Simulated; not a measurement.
# Br, BLYP: a self-consistent calculation at fixed positions

Program: an electronic-structure code (development build), plane waves with its own PAW datasets. The cell is a known structure type with other elements put in, at an estimated volume. It was generated, and needn't be a real material.

## Input

Lengths are in Å, energies in eV and positions fractional. Keys for the starting density, mixing and convergence are left out.

```yaml
crystal:
  lattice:
    - [-4.508355, 4.508355, 4.508355]
    - [4.508355, -4.508355, 4.508355]
    - [4.508355, 4.508355, -4.508355]
  atoms:
    - { symbol: Br, position: [0.0, 0.0, 0.0] }
kpoints:
  mp_grid: { grid: [3, 3, 3], shift: [0.5, 0.5, 0.5] }
magnetization:
  spin_polarized: false
scf:
  occupations: { method: fermi_dirac }
  lower_state_search: "off"
hamiltonian:
  pseudopotentials: { kind: paw }
  xc: blyp
basis:
  ecutwfc: 420
```

## Result

- Free energy: -2793.7176 eV per cell, -2793.7176 eV per atom (its zero depends on the PAW datasets)
- Energy extrapolated to zero smearing: -2793.5824 eV per cell
- Valence electrons: 7
- k-points at the start of the run: 4
- Spin: not polarised

Electrons near each atom are the smooth valence density's integral over a sphere (radii in Å: Br 1.40). The spheres may overlap, only waves up to 11 Å⁻¹ are summed, and the values aren't ionic charges.

| Atom | Electrons |
|---|---|
| Br 1 | 5.69 |

Long-wave Fourier components of the smooth valence density, as its integral over the cell times exp(-iG·r), in electrons:

| h k l | d, Å | Re | Im |
|---|---|---|---|
| 0 0 1 | 6.376 | 5.67 | 0.00 |
| 0 1 0 | 6.376 | 5.67 | 0.00 |
| 0 1 -1 | 6.376 | 5.67 | 0.00 |
| 1 0 0 | 6.376 | 5.67 | 0.00 |
| 1 0 -1 | 6.376 | 5.67 | 0.00 |
| 1 -1 0 | 6.376 | 5.67 | 0.00 |
| 1 1 -1 | 4.508 | 4.62 | 0.00 |
| 1 -1 1 | 4.508 | 4.62 | 0.00 |
| 1 -1 -1 | 4.508 | 4.62 | 0.00 |
| 0 2 -1 | 3.681 | 3.77 | 0.00 |
| 1 1 0 | 3.681 | 3.77 | 0.00 |
| 1 1 -2 | 3.681 | 3.77 | 0.00 |
| 2 0 -1 | 3.681 | 3.77 | 0.00 |
| 0 1 1 | 3.681 | 3.77 | 0.00 |

This state isn't known to be the ground state.
